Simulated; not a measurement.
# Ca2Tl4O8, r2SCAN: a self-consistent calculation at fixed positions

Program: an electronic-structure code (development build), plane waves with its own PAW datasets. The cell is a known structure type with other elements put in, then strained and with its atoms displaced. It was generated, and needn't be a real material.

## Input

Lengths are in Å, energies in eV and positions fractional. Keys for the starting density, mixing and convergence are left out.

```yaml
crystal:
  lattice:
    - [0.189993, 6.548561, -0.075642]
    - [6.515862, 0.189993, -0.192869]
    - [3.514699, 3.432723, -5.680713]
  atoms:
    - { symbol: Ca, position: [0.388375, 0.099921, 0.737918] }
    - { symbol: Ca, position: [0.644361, 0.827783, 0.272098] }
    - { symbol: Tl, position: [0.511323, 0.532704, 0.9856] }
    - { symbol: Tl, position: [0.011604, 0.556286, 0.479346] }
    - { symbol: Tl, position: [0.019921, 0.503063, 0.979674] }
    - { symbol: Tl, position: [0.010329, 0.989519, 0.515903] }
    - { symbol: O, position: [0.425452, 0.42725, 0.352575] }
    - { symbol: O, position: [0.013066, 0.292656, 0.812094] }
    - { symbol: O, position: [0.773218, 0.186759, 0.36796] }
    - { symbol: O, position: [0.653198, 0.885336, 0.853533] }
    - { symbol: O, position: [0.653104, 0.453412, 0.656661] }
    - { symbol: O, position: [0.983321, 0.691539, 0.195908] }
    - { symbol: O, position: [0.259812, 0.807065, 0.651752] }
    - { symbol: O, position: [0.313315, 0.103886, 0.160832] }
kpoints:
  mp_grid: { grid: [3, 4, 3], shift: [0.5, 0.0, 0.0] }
magnetization:
  spin_polarized: false
scf:
  occupations: { method: fermi_dirac }
  lower_state_search: "off"
hamiltonian:
  pseudopotentials: { kind: paw }
  xc: r2scan
basis:
  ecutwfc: 500
```

## Result

- Free energy: -54019.4478 eV per cell, -3858.5320 eV per atom (its zero depends on the PAW datasets)
- Energy extrapolated to zero smearing: -54019.4308 eV per cell
- Valence electrons: 120
- k-points at the start of the run: 19
- Spin: not polarised

Electrons near each atom are the smooth valence density's integral over a sphere (radii in Å: Ca 1.40, Tl 1.40, O 0.95). The spheres may overlap, only waves up to 11 Å⁻¹ are summed, and the values aren't ionic charges.

| Atom | Electrons |
|---|---|
| Ca 1 | 8.34 |
| Ca 2 | 8.29 |
| Tl 3 | 11.26 |
| Tl 4 | 11.59 |
| Tl 5 | 11.28 |
| Tl 6 | 11.26 |
| O 7 | 5.50 |
| O 8 | 5.52 |
| O 9 | 5.50 |
| O 10 | 5.60 |
| O 11 | 5.58 |
| O 12 | 5.68 |
| O 13 | 5.59 |
| O 14 | 5.47 |

Long-wave Fourier components of the smooth valence density, as its integral over the cell times exp(-iG·r), in electrons:

| h k l | d, Å | Re | Im |
|---|---|---|---|
| 0 1 1 | 5.753 | -7.78 | 2.84 |
| 1 0 1 | 5.682 | -7.05 | -2.62 |
| 1 0 0 | 5.581 | 7.60 | 0.71 |
| 0 0 1 | 5.538 | -4.90 | 2.20 |
| 0 1 0 | 5.470 | -10.8 | 4.82 |
| 1 1 1 | 4.747 | -2.66 | -3.35 |
| 1 -1 0 | 4.484 | -1.67 | -5.72 |
| 1 1 2 | 3.711 | 7.46 | -0.52 |
| 1 -1 -1 | 3.530 | 0.03 | 13.4 |
| 1 1 0 | 3.507 | -8.72 | -0.63 |
| 1 -1 1 | 3.442 | 2.81 | 0.87 |
| 0 1 2 | 3.293 | -12.5 | -2.57 |
| 2 0 1 | 3.270 | 9.84 | -1.36 |
| 0 2 1 | 3.250 | -6.87 | 3.65 |

This state isn't known to be the ground state.
